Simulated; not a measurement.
# Tl4O8C4, PBE: a self-consistent calculation at fixed positions

Program: an electronic-structure code (development build), plane waves with its own PAW datasets. The cell is strained, with displaced atoms. It was generated, and needn't be a real material.

## Input

Lengths are in Å, energies in eV and positions fractional. Keys for the starting density, mixing and convergence are left out.

```yaml
crystal:
  lattice:
    - [6.581341, 0.051054, -0.101816]
    - [0.045082, 5.673453, -0.19501]
    - [-1.163361, -0.227808, 6.501052]
  atoms:
    - { symbol: Tl, position: [0.189645, 0.066244, 0.335059] }
    - { symbol: Tl, position: [0.808794, 0.554035, 0.175397] }
    - { symbol: Tl, position: [0.817975, 0.946999, 0.678218] }
    - { symbol: Tl, position: [0.194807, 0.443513, 0.821525] }
    - { symbol: O, position: [0.24729, 0.926806, 0.933902] }
    - { symbol: O, position: [0.765935, 0.432128, 0.578635] }
    - { symbol: O, position: [0.7648, 0.082255, 0.073362] }
    - { symbol: O, position: [0.249765, 0.573363, 0.436464] }
    - { symbol: O, position: [0.509761, 0.732743, 0.865095] }
    - { symbol: O, position: [0.494317, 0.240753, 0.638409] }
    - { symbol: O, position: [0.482173, 0.253546, 0.13617] }
    - { symbol: O, position: [0.520817, 0.770151, 0.374849] }
    - { symbol: C, position: [0.437825, 0.89767, 0.95805] }
    - { symbol: C, position: [0.570857, 0.416756, 0.569753] }
    - { symbol: C, position: [0.578919, 0.077985, 0.06291] }
    - { symbol: C, position: [0.429538, 0.591084, 0.43632] }
kpoints:
  mp_grid: { grid: [3, 3, 3], shift: [0.0, 0.0, 0.0] }
magnetization:
  spin_polarized: false
scf:
  occupations: { method: fermi_dirac }
  lower_state_search: "off"
hamiltonian:
  pseudopotentials: { kind: paw }
  xc: pbe
basis:
  ecutwfc: 420
```

## Result

- Free energy: -51315.7152 eV per cell, -3207.2322 eV per atom (its zero depends on the PAW datasets)
- Energy extrapolated to zero smearing: -51315.7152 eV per cell
- Valence electrons: 116
- k-points at the start of the run: 14
- Spin: not polarised

Electrons near each atom are the smooth valence density's integral over a sphere (radii in Å: Tl 1.40, O 0.95, C 1.06). The spheres may overlap, only waves up to 11 Å⁻¹ are summed, and the values aren't ionic charges.

| Atom | Electrons |
|---|---|
| Tl 1 | 11.15 |
| Tl 2 | 11.15 |
| Tl 3 | 11.15 |
| Tl 4 | 11.15 |
| O 5 | 5.97 |
| O 6 | 5.90 |
| O 7 | 6.01 |
| O 8 | 6.05 |
| O 9 | 6.02 |
| O 10 | 5.92 |
| O 11 | 5.91 |
| O 12 | 5.86 |
| C 13 | 6.01 |
| C 14 | 5.47 |
| C 15 | 5.86 |
| C 16 | 5.71 |

Long-wave Fourier components of the smooth valence density, as its integral over the cell times exp(-iG·r), in electrons:

| h k l | d, Å | Re | Im |
|---|---|---|---|
| 0 0 1 | 6.471 | -0.57 | 0.78 |
| 1 0 0 | 6.460 | -17.2 | 0.24 |
| 0 1 0 | 5.663 | -0.21 | -0.59 |
| 1 0 -1 | 5.083 | -0.80 | 0.28 |
| 0 1 -1 | 4.412 | 9.40 | 1.24 |
| 1 1 0 | 4.265 | -1.54 | -0.75 |
| 1 -1 0 | 4.252 | 2.48 | 1.12 |
| 1 0 1 | 4.190 | -0.23 | 0.89 |
| 0 1 1 | 4.125 | 8.56 | -0.94 |
| 1 1 -1 | 3.892 | 7.39 | -1.59 |
| 1 -1 -1 | 3.682 | 4.91 | -0.46 |
| 1 -1 1 | 3.438 | -26.1 | 0.52 |
| 1 1 1 | 3.303 | -24.3 | 2.03 |
| 0 0 2 | 3.236 | -0.77 | -0.82 |

This state isn't known to be the ground state.
